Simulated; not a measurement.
# Se4I4As4, PBE: a self-consistent calculation at fixed positions

Program: an electronic-structure code (development build), plane waves with its own PAW datasets. The cell is strained, with displaced atoms. It was generated, and needn't be a real material.

## Input

Lengths are in Å, energies in eV and positions fractional. Keys for the starting density, mixing and convergence are left out.

```yaml
crystal:
  lattice:
    - [8.724321, 0.009234, 0.024403]
    - [0.004376, 4.130736, -0.008159]
    - [-0.624255, -0.019686, 9.697394]
  atoms:
    - { symbol: Se, position: [0.14164, 0.043619, 0.190235] }
    - { symbol: Se, position: [0.370413, 0.492345, 0.29249] }
    - { symbol: Se, position: [0.886083, 0.932528, 0.839792] }
    - { symbol: Se, position: [0.598254, 0.403324, 0.683388] }
    - { symbol: I, position: [0.286337, 0.494861, 0.914596] }
    - { symbol: I, position: [0.234817, 0.975084, 0.572867] }
    - { symbol: I, position: [0.713522, 0.487906, 0.076721] }
    - { symbol: I, position: [0.770256, 0.967652, 0.42867] }
    - { symbol: As, position: [0.330794, 0.103081, 0.125803] }
    - { symbol: As, position: [0.15, 0.723163, 0.358826] }
    - { symbol: As, position: [0.626936, 0.858976, 0.874944] }
    - { symbol: As, position: [0.846408, 0.364447, 0.615537] }
kpoints:
  mp_grid: { grid: [2, 4, 2], shift: [0.5, 0.5, 0.5] }
magnetization:
  spin_polarized: false
scf:
  occupations: { method: fermi_dirac }
  lower_state_search: "off"
hamiltonian:
  pseudopotentials: { kind: paw }
  xc: pbe
basis:
  ecutwfc: 420
```

## Result

- Free energy: -71346.6415 eV per cell, -5945.5535 eV per atom (its zero depends on the PAW datasets)
- Energy extrapolated to zero smearing: -71346.6401 eV per cell
- Valence electrons: 192
- k-points at the start of the run: 8
- Spin: not polarised

Electrons near each atom are the smooth valence density's integral over a sphere (radii in Å: Se 1.40, I 1.40, As 1.40). The spheres may overlap, only waves up to 11 Å⁻¹ are summed, and the values aren't ionic charges.

| Atom | Electrons |
|---|---|
| Se 1 | 16.38 |
| Se 2 | 15.28 |
| Se 3 | 14.95 |
| Se 4 | 15.02 |
| I 5 | 15.10 |
| I 6 | 15.16 |
| I 7 | 15.12 |
| I 8 | 15.12 |
| As 9 | 15.19 |
| As 10 | 14.56 |
| As 11 | 13.93 |
| As 12 | 13.93 |

Long-wave Fourier components of the smooth valence density, as its integral over the cell times exp(-iG·r), in electrons:

| h k l | d, Å | Re | Im |
|---|---|---|---|
| 0 0 1 | 9.699 | 3.18 | -2.80 |
| 1 0 0 | 8.708 | -5.83 | -6.13 |
| 1 0 -1 | 6.687 | 26.2 | 1.66 |
| 1 0 1 | 6.290 | -54.1 | -5.86 |
| 0 0 2 | 4.849 | -6.56 | 0.26 |
| 2 0 0 | 4.354 | -60.0 | -0.25 |
| 1 0 -2 | 4.352 | 5.51 | 6.97 |
| 0 1 0 | 4.131 | 7.31 | 1.83 |
| 1 0 2 | 4.130 | -0.09 | 15.5 |
| 2 0 -1 | 4.066 | 4.10 | -11.5 |
| 2 0 1 | 3.884 | -0.94 | 12.2 |
| 0 1 -1 | 3.806 | -7.92 | 4.40 |
| 0 1 1 | 3.795 | -4.37 | -4.04 |
| 1 1 0 | 3.735 | 27.2 | 1.42 |

This state isn't known to be the ground state.
